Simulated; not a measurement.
# Au4S8Ga, PBE: a self-consistent calculation at fixed positions

Program: an electronic-structure code (development build), plane waves with its own PAW datasets. The cell is a known structure type with other elements put in, at an estimated volume. It was generated, and needn't be a real material.

## Input

Lengths are in Å, energies in eV and positions fractional. Keys for the starting density, mixing and convergence are left out.

```yaml
crystal:
  lattice:
    - [0.0, 4.908088, 4.908088]
    - [4.908088, 0.0, 4.908088]
    - [4.908088, 4.908088, 0.0]
  atoms:
    - { symbol: Au, position: [0.3974, 0.3974, 0.3974] }
    - { symbol: Au, position: [0.8078, 0.3974, 0.3974] }
    - { symbol: Au, position: [0.3974, 0.3974, 0.8078] }
    - { symbol: Au, position: [0.3974, 0.8078, 0.3974] }
    - { symbol: S, position: [0.6343, 0.6343, 0.6343] }
    - { symbol: S, position: [0.0971, 0.6343, 0.6343] }
    - { symbol: S, position: [0.6343, 0.6343, 0.0971] }
    - { symbol: S, position: [0.6343, 0.0971, 0.6343] }
    - { symbol: S, position: [0.135, 0.135, 0.135] }
    - { symbol: S, position: [0.595, 0.135, 0.135] }
    - { symbol: S, position: [0.135, 0.135, 0.595] }
    - { symbol: S, position: [0.135, 0.595, 0.135] }
    - { symbol: Ga, position: [0.0, 0.0, 0.0] }
kpoints:
  mp_grid: { grid: [3, 3, 3], shift: [0.0, 0.0, 0.0] }
magnetization:
  spin_polarized: false
scf:
  occupations: { method: fermi_dirac }
  lower_state_search: "off"
hamiltonian:
  pseudopotentials: { kind: paw }
  xc: pbe
basis:
  ecutwfc: 420
```

## Result

- Free energy: -63591.2913 eV per cell, -4891.6378 eV per atom (its zero depends on the PAW datasets)
- Energy extrapolated to zero smearing: -63591.1885 eV per cell
- Valence electrons: 137
- k-points at the start of the run: 4
- Spin: not polarised

Electrons near each atom are the smooth valence density's integral over a sphere (radii in Å: Au 1.40, S 1.32, Ga 1.40). The spheres may overlap, only waves up to 11 Å⁻¹ are summed, and the values aren't ionic charges.

| Atom | Electrons |
|---|---|
| Au 1 | 18.14 |
| Au 2 | 18.14 |
| Au 3 | 18.14 |
| Au 4 | 18.14 |
| S 5 | 5.42 |
| S 6 | 5.42 |
| S 7 | 5.42 |
| S 8 | 5.42 |
| S 9 | 5.30 |
| S 10 | 5.30 |
| S 11 | 5.30 |
| S 12 | 5.30 |
| Ga 13 | 12.30 |

Long-wave Fourier components of the smooth valence density, as its integral over the cell times exp(-iG·r), in electrons:

| h k l | d, Å | Re | Im |
|---|---|---|---|
| 0 0 1 | 5.667 | -22.0 | -14.2 |
| 0 1 0 | 5.667 | -22.0 | -14.2 |
| 1 0 0 | 5.667 | -22.0 | -14.2 |
| 1 1 1 | 5.667 | -22.0 | 14.2 |
| 0 1 1 | 4.908 | 24.1 | 0.00 |
| 1 0 1 | 4.908 | 24.1 | 0.00 |
| 1 1 0 | 4.908 | 24.1 | 0.00 |
| 0 1 -1 | 3.470 | 14.0 | 0.00 |
| 1 0 -1 | 3.470 | 14.0 | 0.00 |
| 1 1 2 | 3.470 | 14.0 | 0.00 |
| 1 -1 0 | 3.470 | 14.0 | 0.00 |
| 1 2 1 | 3.470 | 14.0 | 0.00 |
| 2 1 1 | 3.470 | 14.0 | 0.00 |
| 0 1 2 | 2.960 | 19.4 | -15.5 |

This state isn't known to be the ground state.
